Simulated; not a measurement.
# La2Au2O8, PBE with spin-orbit coupling: a self-consistent calculation at fixed positions

Program: an electronic-structure code (development build), plane waves with its own PAW datasets. The cell is a known structure type with other elements put in, at an estimated volume. It was generated, and needn't be a real material.

## Input

Lengths are in Å, energies in eV and positions fractional. Keys for the starting density, mixing and convergence are left out.

```yaml
crystal:
  lattice:
    - [-3.795963, 3.795963, 3.327527]
    - [3.795963, -3.795963, 3.327527]
    - [3.795963, 3.795963, -3.327527]
  atoms:
    - { symbol: La, position: [0.0, 0.0, 0.0] }
    - { symbol: La, position: [0.75, 0.25, 0.5] }
    - { symbol: Au, position: [0.5, 0.5, 0.0] }
    - { symbol: Au, position: [0.25, 0.75, 0.5] }
    - { symbol: O, position: [0.514, 0.332, 0.182] }
    - { symbol: O, position: [0.082, 0.4, 0.318] }
    - { symbol: O, position: [0.15, 0.332, 0.818] }
    - { symbol: O, position: [0.082, 0.764, 0.682] }
    - { symbol: O, position: [0.236, 0.918, 0.318] }
    - { symbol: O, position: [0.668, 0.486, 0.818] }
    - { symbol: O, position: [0.6, 0.918, 0.682] }
    - { symbol: O, position: [0.668, 0.85, 0.182] }
kpoints:
  mp_grid: { grid: [4, 4, 4], shift: [0.0, 0.0, 0.0] }
magnetization:
  noncollinear: true
  spin_orbit: true
scf:
  occupations: { method: fermi_dirac }
hamiltonian:
  pseudopotentials: { kind: paw_fr }
  xc: pbe
basis:
  ecutwfc: 420
```

## Result

- Free energy: -43412.0501 eV per cell, -3617.6708 eV per atom (its zero depends on the PAW datasets)
- Energy extrapolated to zero smearing: -43411.8971 eV per cell
- Valence electrons: 108
- k-points at the start of the run: 13
- Spin: spinor wavefunctions, with every site's spin moment under 0.01 μB

Electrons near each atom are the smooth valence density's integral over a sphere (radii in Å: La 1.40, Au 1.40, O 0.95). The spheres may overlap, only waves up to 11 Å⁻¹ are summed, and the values aren't ionic charges.

| Atom | Electrons |
|---|---|
| La 1 | 8.16 |
| La 2 | 8.16 |
| Au 3 | 19.54 |
| Au 4 | 19.54 |
| O 5 | 5.75 |
| O 6 | 5.75 |
| O 7 | 5.75 |
| O 8 | 5.75 |
| O 9 | 5.75 |
| O 10 | 5.75 |
| O 11 | 5.75 |
| O 12 | 5.75 |

Long-wave Fourier components of the smooth valence density, as its integral over the cell times exp(-iG·r), in electrons:

| h k l | d, Å | Re | Im |
|---|---|---|---|
| 0 1 0 | 5.005 | -10.2 | 10.2 |
| 0 1 -1 | 5.005 | -10.2 | -10.2 |
| 1 0 0 | 5.005 | -10.2 | -10.2 |
| 1 0 -1 | 5.005 | -10.2 | 10.2 |
| 1 -1 1 | 3.796 | 44.9 | 0.00 |
| 1 -1 -1 | 3.796 | 44.9 | 0.00 |
| 0 1 1 | 3.024 | -14.7 | -14.7 |
| 0 1 -2 | 3.024 | -14.7 | 14.7 |
| 1 0 1 | 3.024 | -14.7 | 14.7 |
| 1 0 -2 | 3.024 | -14.7 | -14.7 |
| 1 -2 0 | 3.024 | -14.7 | 14.7 |
| 1 -2 1 | 3.024 | -14.7 | -14.7 |
| 2 -1 0 | 3.024 | -14.7 | 14.7 |
| 2 -1 -1 | 3.024 | -14.7 | -14.7 |

This state isn't known to be the ground state.
